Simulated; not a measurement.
# CeSi2Mn2, ωPBEh: a self-consistent calculation at fixed positions

Program: an electronic-structure code (development build), plane waves with its own PAW datasets. The cell is a known structure type with other elements put in, then strained and with its atoms displaced. It was generated, and needn't be a real material.

## Input

Lengths are in Å, energies in eV and positions fractional. Keys for the starting density, mixing and convergence are left out.

```yaml
crystal:
  lattice:
    - [-0.01939, 3.869931, -0.117511]
    - [4.12386, -0.01939, -0.042743]
    - [2.108005, 2.078596, -5.256876]
  atoms:
    - { symbol: Ce, position: [0.080693, 0.04096, 0.972845] }
    - { symbol: Si, position: [0.396305, 0.381185, 0.267959] }
    - { symbol: Si, position: [0.569465, 0.628062, 0.780451] }
    - { symbol: Mn, position: [0.693109, 0.217002, 0.542733] }
    - { symbol: Mn, position: [0.207047, 0.716897, 0.519737] }
kpoints:
  mp_grid: { grid: [3, 3, 2], shift: [0, 0, 0] }
magnetization:
  spin_polarized: false
scf:
  occupations: { method: fermi_dirac, width: 0.0301 }
hamiltonian:
  pseudopotentials: { kind: paw }
  xc: wpbeh
basis:
  ecutwfc: 420
```

## Result

The hybrid ran on the mesh above. Its free energy and density were then corrected to a 5×5×4 mesh, by adding the change that a PBE run showed between the two meshes.

- Free energy: -15642.2118 eV per cell, -3128.4424 eV per atom (its zero depends on the PAW datasets)
- Valence electrons: 50
- k-points at the start of the run: 10
- Spin: not polarised

Electrons near each atom are the smooth valence density's integral over a sphere (radii in Å: Ce 1.40, Si 1.40, Mn 1.40). The spheres may overlap, only waves up to 11 Å⁻¹ are summed, and the values aren't ionic charges.

| Atom | Electrons |
|---|---|
| Ce 1 | 9.37 |
| Si 2 | 3.64 |
| Si 3 | 3.93 |
| Mn 4 | 14.91 |
| Mn 5 | 14.77 |

Long-wave Fourier components of the smooth valence density, as its integral over the cell times exp(-iG·r), in electrons:

| h k l | d, Å | Re | Im |
|---|---|---|---|
| 0 0 1 | 5.169 | -17.3 | 6.57 |
| 0 1 1 | 3.858 | 5.46 | -0.03 |
| 0 1 0 | 3.801 | 3.48 | -1.56 |
| 1 0 1 | 3.693 | 3.19 | -2.10 |
| 1 0 0 | 3.551 | 1.27 | -3.48 |
| 1 -1 0 | 2.835 | -14.3 | -2.84 |
| 1 1 1 | 2.805 | -13.9 | -8.72 |
| 0 1 2 | 2.673 | 1.63 | 0.45 |
| 1 0 2 | 2.652 | 6.48 | -1.00 |
| 0 1 -1 | 2.616 | 2.64 | -1.86 |
| 0 0 2 | 2.584 | 18.8 | -5.57 |
| 1 1 2 | 2.528 | 20.8 | 1.17 |
| 1 -1 1 | 2.517 | 21.0 | -1.89 |
| 1 0 -1 | 2.498 | 4.60 | -0.71 |

A later search on this cell and these settings reached a lower state, so the state above isn't the ground state.
